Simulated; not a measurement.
# SrP2Ni2, PBE: a self-consistent calculation at fixed positions

Program: an electronic-structure code (development build), plane waves with its own PAW datasets. The cell is disordered. It was generated, and needn't be a real material.

## Input

Lengths are in Å, energies in eV and positions fractional. Keys for the starting density, mixing and convergence are left out.

```yaml
crystal:
  lattice:
    - [4.537654, -0.543646, -0.205988]
    - [-0.355276, 3.953145, -0.215559]
    - [0.113489, -0.430656, 4.868315]
  atoms:
    - { symbol: Sr, position: [0.977319, 0.226474, 0.765086] }
    - { symbol: P, position: [0.632157, 0.297863, 0.310711] }
    - { symbol: P, position: [0.364108, 0.841193, 0.486147] }
    - { symbol: Ni, position: [0.927794, 0.823983, 0.217186] }
    - { symbol: Ni, position: [0.439874, 0.827743, 0.962909] }
kpoints:
  mp_grid: { grid: [4, 5, 4], shift: [0.0, 0.5, 0.0] }
magnetization:
  spin_polarized: false
scf:
  occupations: { method: fermi_dirac }
  lower_state_search: "off"
hamiltonian:
  pseudopotentials: { kind: paw }
  xc: pbe
basis:
  ecutwfc: 420
```

## Result

- Free energy: -16735.7732 eV per cell, -3347.1546 eV per atom (its zero depends on the PAW datasets)
- Energy extrapolated to zero smearing: -16735.7239 eV per cell
- Valence electrons: 56
- k-points at the start of the run: 42
- Spin: not polarised

Electrons near each atom are the smooth valence density's integral over a sphere (radii in Å: Sr 1.40, P 1.39, Ni 1.38). The spheres may overlap, only waves up to 11 Å⁻¹ are summed, and the values aren't ionic charges.

| Atom | Electrons |
|---|---|
| Sr 1 | 8.24 |
| P 2 | 4.68 |
| P 3 | 4.68 |
| Ni 4 | 17.70 |
| Ni 5 | 17.66 |

Long-wave Fourier components of the smooth valence density, as the integral over the cell of the density times exp(-iG·r), in electrons:

| h k l | d, Å | Re | Im |
|---|---|---|---|
| 0 0 1 | 4.834 | 14.9 | -8.34 |
| 1 0 0 | 4.474 | 2.01 | 2.02 |
| 0 1 0 | 3.848 | 15.4 | 20.5 |
| 1 0 -1 | 3.354 | -15.8 | 6.31 |
| 1 -1 0 | 3.273 | -2.67 | 4.14 |
| 0 1 -1 | 3.256 | -5.81 | 16.7 |
| 1 0 1 | 3.217 | -0.10 | -11.9 |
| 1 -1 1 | 2.840 | -21.2 | -4.39 |
| 0 1 1 | 2.813 | 18.5 | 9.28 |
| 1 1 0 | 2.657 | 1.39 | -4.37 |
| 1 -1 -1 | 2.597 | 8.23 | 18.3 |
| 1 1 -1 | 2.465 | -20.3 | -8.47 |
| 0 0 2 | 2.417 | -3.29 | 2.02 |
| 2 0 0 | 2.237 | 18.0 | 17.6 |

This state isn't known to be the ground state. Spin polarisation was switched off, and a magnetic state may lie much lower.
